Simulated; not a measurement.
# Co2TbGe2, r2SCAN: a self-consistent calculation at fixed positions

Program: an electronic-structure code (development build), plane waves with its own PAW datasets. The cell is a known structure type with other elements put in, at an estimated volume. It was generated, and needn't be a real material.

## Input

Lengths are in Å, energies in eV and positions fractional. Keys for the starting density, mixing and convergence are left out.

```yaml
crystal:
  lattice:
    - [0.0, 4.13553695, 0.0]
    - [4.13553695, 0.0, 0.0]
    - [2.06776798, 2.06776798, -4.83948875]
  atoms:
    - { symbol: Co, position: [0.75, 0.25, 0.5] }
    - { symbol: Co, position: [0.25, 0.75, 0.5] }
    - { symbol: Tb, position: [0.0, 0.0, 0.0] }
    - { symbol: Ge, position: [0.369, 0.369, 0.262] }
    - { symbol: Ge, position: [0.631, 0.631, 0.738] }
kpoints:
  mp_grid: { grid: [5, 5, 4], shift: [0.5, 0.5, 0.0] }
magnetization:
  spin_polarized: false
scf:
  occupations: { method: gaussian, width: 0.0215 }
  lower_state_search: standard
hamiltonian:
  pseudopotentials: { kind: paw }
  xc: r2scan
basis:
  ecutwfc: 500
```

## Result

- Free energy: -28822.4994 eV per cell, -5764.4999 eV per atom (its zero depends on the PAW datasets)
- Energy extrapolated to zero smearing: -28822.4983 eV per cell
- Valence electrons: 81
- k-points at the start of the run: 51 (the crystal's symmetry wasn't imposed)
- Spin: not polarised

Electrons near each atom are the smooth valence density's integral over a sphere (radii in Å: Co 1.39, Tb 1.40, Ge 1.40). The spheres may overlap, only waves up to 11 Å⁻¹ are summed, and the values aren't ionic charges.

| Atom | Electrons |
|---|---|
| Co 1 | 16.88 |
| Co 2 | 16.88 |
| Tb 3 | 16.88 |
| Ge 4 | 13.37 |
| Ge 5 | 13.37 |

Long-wave Fourier components of the smooth valence density, as its integral over the cell times exp(-iG·r), in electrons:

| h k l | d, Å | Re | Im |
|---|---|---|---|
| 0 0 1 | 4.840 | -16.7 | 0.00 |
| 0 1 0 | 3.803 | -1.31 | 0.00 |
| 1 0 0 | 3.803 | -1.31 | 0.00 |
| 0 1 1 | 3.803 | -1.31 | 0.00 |
| 1 0 1 | 3.803 | -1.31 | 0.00 |
| 1 -1 0 | 2.924 | 5.42 | 0.00 |
| 1 1 1 | 2.924 | 5.42 | 0.00 |
| 0 1 -1 | 2.544 | 23.7 | 0.00 |
| 1 0 -1 | 2.544 | 23.7 | 0.00 |
| 0 1 2 | 2.544 | 23.7 | 0.00 |
| 1 0 2 | 2.544 | 23.7 | 0.00 |
| 1 1 0 | 2.503 | 31.3 | 0.00 |
| 1 -1 1 | 2.503 | 31.3 | 0.00 |
| 1 -1 -1 | 2.503 | 31.3 | 0.00 |

This state isn't known to be the ground state.
